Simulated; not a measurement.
# Zn2Se2, r2SCAN: a self-consistent calculation at fixed positions

Program: an electronic-structure code (development build), plane waves with its own PAW datasets. The cell is a known structure type with other elements put in, at an estimated volume. It was generated, and needn't be a real material.

## Input

Lengths are in Å, energies in eV and positions fractional. Keys for the starting density, mixing and convergence are left out.

```yaml
crystal:
  lattice:
    - [4.019839, 0.0, 0.0]
    - [-2.009919, 3.481286, 0.0]
    - [0.0, 0.0, 6.59042]
  atoms:
    - { symbol: Zn, position: [0.3333, 0.6667, 0.0] }
    - { symbol: Zn, position: [0.6666, 0.3333, 0.5] }
    - { symbol: Se, position: [0.3333, 0.6667, 0.375] }
    - { symbol: Se, position: [0.6666, 0.3333, 0.875] }
kpoints:
  mp_grid: { grid: [5, 5, 3], shift: [0.0, 0.0, 0.0] }
magnetization:
  spin_polarized: false
scf:
  occupations: { method: fermi_dirac }
  lower_state_search: "off"
hamiltonian:
  pseudopotentials: { kind: paw }
  xc: r2scan
basis:
  ecutwfc: 500
```

## Result

- Free energy: -17610.9598 eV per cell, -4402.7400 eV per atom (its zero depends on the PAW datasets)
- Energy extrapolated to zero smearing: -17610.9598 eV per cell
- Valence electrons: 56
- k-points at the start of the run: 18
- Spin: not polarised

Electrons near each atom are the smooth valence density's integral over a sphere (radii in Å: Zn 1.40, Se 1.40). The spheres may overlap, only waves up to 11 Å⁻¹ are summed, and the values aren't ionic charges.

| Atom | Electrons |
|---|---|
| Zn 1 | 11.26 |
| Zn 2 | 11.26 |
| Se 3 | 15.17 |
| Se 4 | 15.17 |

Long-wave Fourier components of the smooth valence density, as its integral over the cell times exp(-iG·r), in electrons:

| h k l | d, Å | Re | Im |
|---|---|---|---|
| 0 1 0 | 3.481 | -21.0 | 0.00 |
| 1 0 0 | 3.481 | -21.0 | -0.01 |
| 1 -1 0 | 3.481 | -21.0 | -0.01 |
| 0 0 2 | 3.295 | 17.6 | 23.1 |
| 0 1 1 | 3.078 | 13.6 | 1.17 |
| 0 1 -1 | 3.078 | -13.6 | 1.17 |
| 1 0 1 | 3.078 | -13.6 | -1.18 |
| 1 0 -1 | 3.078 | 13.6 | -1.17 |
| 1 -1 1 | 3.078 | 13.6 | 1.18 |
| 1 -1 -1 | 3.078 | -13.6 | 1.17 |
| 0 1 2 | 2.393 | -7.35 | -9.18 |
| 0 1 -2 | 2.393 | -7.35 | 9.18 |
| 1 0 2 | 2.393 | -7.35 | -9.19 |
| 1 0 -2 | 2.393 | -7.36 | 9.18 |

This state isn't known to be the ground state.
